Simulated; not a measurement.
# Cd5CoNb, r2SCAN: a self-consistent calculation at fixed positions

Program: an electronic-structure code (development build), plane waves with its own PAW datasets. The cell is a known structure type with other elements put in, at an estimated volume. It was generated, and needn't be a real material.

## Input

Lengths are in Å, energies in eV and positions fractional. Keys for the starting density, mixing and convergence are left out.

```yaml
crystal:
  lattice:
    - [4.438177, 0.0, 0.0]
    - [0.0, 4.438177, 0.0]
    - [0.0, 0.0, 7.233632]
  atoms:
    - { symbol: Cd, position: [0.0, 0.5, 0.3051] }
    - { symbol: Cd, position: [0.5, 0.0, 0.3051] }
    - { symbol: Cd, position: [0.0, 0.5, 0.6949] }
    - { symbol: Cd, position: [0.5, 0.0, 0.6949] }
    - { symbol: Co, position: [0.0, 0.0, 0.5] }
    - { symbol: Cd, position: [0.5, 0.5, 0.0] }
    - { symbol: Nb, position: [0.0, 0.0, 0.0] }
kpoints:
  mp_grid: { grid: [4, 4, 3], shift: [0.0, 0.0, 0.0] }
magnetization:
  spin_polarized: false
scf:
  occupations: { method: fermi_dirac }
  lower_state_search: "off"
hamiltonian:
  pseudopotentials: { kind: paw }
  xc: r2scan
basis:
  ecutwfc: 500
```

## Result

- Free energy: -51034.2424 eV per cell, -7290.6061 eV per atom (its zero depends on the PAW datasets)
- Energy extrapolated to zero smearing: -51034.1620 eV per cell
- Valence electrons: 130
- k-points at the start of the run: 12
- Spin: not polarised

Electrons near each atom are the smooth valence density's integral over a sphere (radii in Å: Cd 1.40, Co 1.39, Nb 1.40). The spheres may overlap, only waves up to 11 Å⁻¹ are summed, and the values aren't ionic charges.

| Atom | Electrons |
|---|---|
| Cd 1 | 18.85 |
| Cd 2 | 18.85 |
| Cd 3 | 18.85 |
| Cd 4 | 18.85 |
| Co 5 | 16.66 |
| Cd 6 | 18.80 |
| Nb 7 | 10.97 |

Long-wave Fourier components of the smooth valence density, as its integral over the cell times exp(-iG·r), in electrons:

| h k l | d, Å | Re | Im |
|---|---|---|---|
| 0 0 1 | 7.234 | -11.2 | 0.00 |
| 0 1 0 | 4.438 | 7.74 | 0.00 |
| 1 0 0 | 4.438 | 7.74 | 0.00 |
| 0 1 1 | 3.783 | -21.0 | 0.00 |
| 0 1 -1 | 3.783 | -21.0 | 0.00 |
| 1 0 1 | 3.783 | -21.0 | 0.00 |
| 1 0 -1 | 3.783 | -21.0 | 0.00 |
| 0 0 2 | 3.617 | -9.31 | 0.00 |
| 1 1 0 | 3.138 | -21.8 | 0.00 |
| 1 -1 0 | 3.138 | -21.8 | 0.00 |
| 1 1 1 | 2.879 | 24.8 | 0.00 |
| 1 1 -1 | 2.879 | 24.8 | 0.00 |
| 1 -1 1 | 2.879 | 24.8 | 0.00 |
| 1 -1 -1 | 2.879 | 24.8 | 0.00 |

This state isn't known to be the ground state.
